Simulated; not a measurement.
# Rb2PdC2, PBE: a self-consistent calculation at fixed positions

Program: an electronic-structure code (development build), plane waves with its own PAW datasets. The cell is a known structure type with other elements put in, then strained and with its atoms displaced. It was generated, and needn't be a real material.

## Input

Lengths are in Å, energies in eV and positions fractional. Keys for the starting density, mixing and convergence are left out.

```yaml
crystal:
  lattice:
    - [2.652924, 4.790213, 0.0824]
    - [-2.459554, 4.67857, 0.051835]
    - [0.028793, 0.073008, 5.075582]
  atoms:
    - { symbol: Rb, position: [0.337529, 0.330142, 0.301197] }
    - { symbol: Rb, position: [0.643291, 0.665686, 0.712605] }
    - { symbol: Pd, position: [0.013121, 0.004957, 0.012936] }
    - { symbol: C, position: [0.970296, 0.023081, 0.393336] }
    - { symbol: C, position: [0.99374, 0.00542, 0.633004] }
kpoints:
  mp_grid: { grid: [4, 4, 4], shift: [0.0, 0.0, 0.5] }
magnetization:
  spin_polarized: false
scf:
  occupations: { method: fermi_dirac }
  lower_state_search: "off"
hamiltonian:
  pseudopotentials: { kind: paw }
  xc: pbe
basis:
  ecutwfc: 420
```

## Result

- Free energy: -14008.8952 eV per cell, -2801.7790 eV per atom (its zero depends on the PAW datasets)
- Energy extrapolated to zero smearing: -14008.8952 eV per cell
- Valence electrons: 44
- k-points at the start of the run: 32
- Spin: not polarised

Electrons near each atom are the smooth valence density's integral over a sphere (radii in Å: Rb 1.40, Pd 1.40, C 1.06). The spheres may overlap, only waves up to 11 Å⁻¹ are summed, and the values aren't ionic charges.

| Atom | Electrons |
|---|---|
| Rb 1 | 7.49 |
| Rb 2 | 7.49 |
| Pd 3 | 17.73 |
| C 4 | 4.45 |
| C 5 | 4.45 |

Long-wave Fourier components of the smooth valence density, as its integral over the cell times exp(-iG·r), in electrons:

| h k l | d, Å | Re | Im |
|---|---|---|---|
| 0 0 1 | 5.074 | 6.83 | -0.69 |
| 1 1 0 | 4.730 | 16.2 | -1.96 |
| 1 0 0 | 4.576 | 14.3 | -0.91 |
| 0 1 0 | 4.418 | 15.1 | -1.11 |
| 1 1 1 | 3.509 | 18.7 | -2.01 |
| 1 0 1 | 3.438 | 2.83 | -2.31 |
| 1 1 -1 | 3.412 | 1.57 | -1.68 |
| 1 0 -1 | 3.360 | 17.6 | 0.11 |
| 0 1 1 | 3.338 | 1.86 | -0.51 |
| 0 1 -1 | 3.326 | 18.1 | 1.17 |
| 2 1 0 | 2.735 | 21.8 | -0.56 |
| 1 2 0 | 2.634 | 21.0 | -1.17 |
| 1 -1 0 | 2.554 | 20.1 | 0.55 |
| 0 0 2 | 2.537 | 4.72 | -1.19 |

This state isn't known to be the ground state.
